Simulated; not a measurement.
# Tl4Zr2S6, PBE: a self-consistent calculation at fixed positions

Program: an electronic-structure code (development build), plane waves with its own PAW datasets. The cell is strained, with displaced atoms. It was generated, and needn't be a real material.

## Input

Lengths are in Å, energies in eV and positions fractional. Keys for the starting density, mixing and convergence are left out.

```yaml
crystal:
  lattice:
    - [8.218268, -0.010373, -0.005314]
    - [-0.004934, 3.711788, 0.02708]
    - [-1.394879, 0.075029, 10.115716]
  atoms:
    - { symbol: Tl, position: [0.046784, 0.277753, 0.666727] }
    - { symbol: Tl, position: [0.929676, 0.773659, 0.345228] }
    - { symbol: Tl, position: [0.757665, 0.296044, 0.000419] }
    - { symbol: Tl, position: [0.233089, 0.737334, 0.974263] }
    - { symbol: Zr, position: [0.402612, 0.240199, 0.333361] }
    - { symbol: Zr, position: [0.59517, 0.761084, 0.674933] }
    - { symbol: S, position: [0.129192, 0.237984, 0.199059] }
    - { symbol: S, position: [0.87729, 0.761029, 0.801866] }
    - { symbol: S, position: [0.486736, 0.245559, 0.794051] }
    - { symbol: S, position: [0.544387, 0.745465, 0.221745] }
    - { symbol: S, position: [0.686704, 0.227693, 0.508835] }
    - { symbol: S, position: [0.291594, 0.755708, 0.484407] }
kpoints:
  mp_grid: { grid: [3, 5, 2], shift: [0.0, 0.0, 0.0] }
magnetization:
  spin_polarized: false
scf:
  occupations: { method: cold, width: 0.0295 }
  lower_state_search: "off"
hamiltonian:
  pseudopotentials: { kind: paw }
  xc: pbe
basis:
  ecutwfc: 420
```

## Result

- Free energy: -59568.0339 eV per cell, -4964.0028 eV per atom (its zero depends on the PAW datasets)
- Energy extrapolated to zero smearing: -59568.0339 eV per cell
- Valence electrons: 112
- k-points at the start of the run: 16
- Spin: not polarised

Electrons near each atom are the smooth valence density's integral over a sphere (radii in Å: Tl 1.40, Zr 1.40, S 1.32). The spheres may overlap, only waves up to 11 Å⁻¹ are summed, and the values aren't ionic charges.

| Atom | Electrons |
|---|---|
| Tl 1 | 11.20 |
| Tl 2 | 11.17 |
| Tl 3 | 11.19 |
| Tl 4 | 11.14 |
| Zr 5 | 9.96 |
| Zr 6 | 10.00 |
| S 7 | 5.30 |
| S 8 | 5.37 |
| S 9 | 5.45 |
| S 10 | 5.35 |
| S 11 | 5.35 |
| S 12 | 5.32 |

Long-wave Fourier components of the smooth valence density, as the integral over the cell of the density times exp(-iG·r), in electrons:

| h k l | d, Å | Re | Im |
|---|---|---|---|
| 0 0 1 | 10.114 | -4.50 | 2.23 |
| 1 0 0 | 8.140 | -0.37 | 2.17 |
| 1 0 -1 | 6.815 | 9.38 | -1.15 |
| 1 0 1 | 5.955 | -5.27 | 0.70 |
| 0 0 2 | 5.057 | -5.29 | 5.46 |
| 1 0 -2 | 4.587 | -1.85 | -0.10 |
| 2 0 0 | 4.070 | 1.77 | -1.31 |
| 1 0 2 | 4.053 | 3.75 | -1.24 |
| 2 0 -1 | 3.969 | -32.0 | -3.53 |
| 0 1 0 | 3.712 | -1.15 | 0.38 |
| 2 0 1 | 3.608 | -5.48 | -0.57 |
| 0 1 1 | 3.501 | -2.94 | -2.36 |
| 0 1 -1 | 3.468 | -4.53 | 1.66 |
| 2 0 -2 | 3.407 | -8.09 | 3.00 |

This state isn't known to be the ground state.
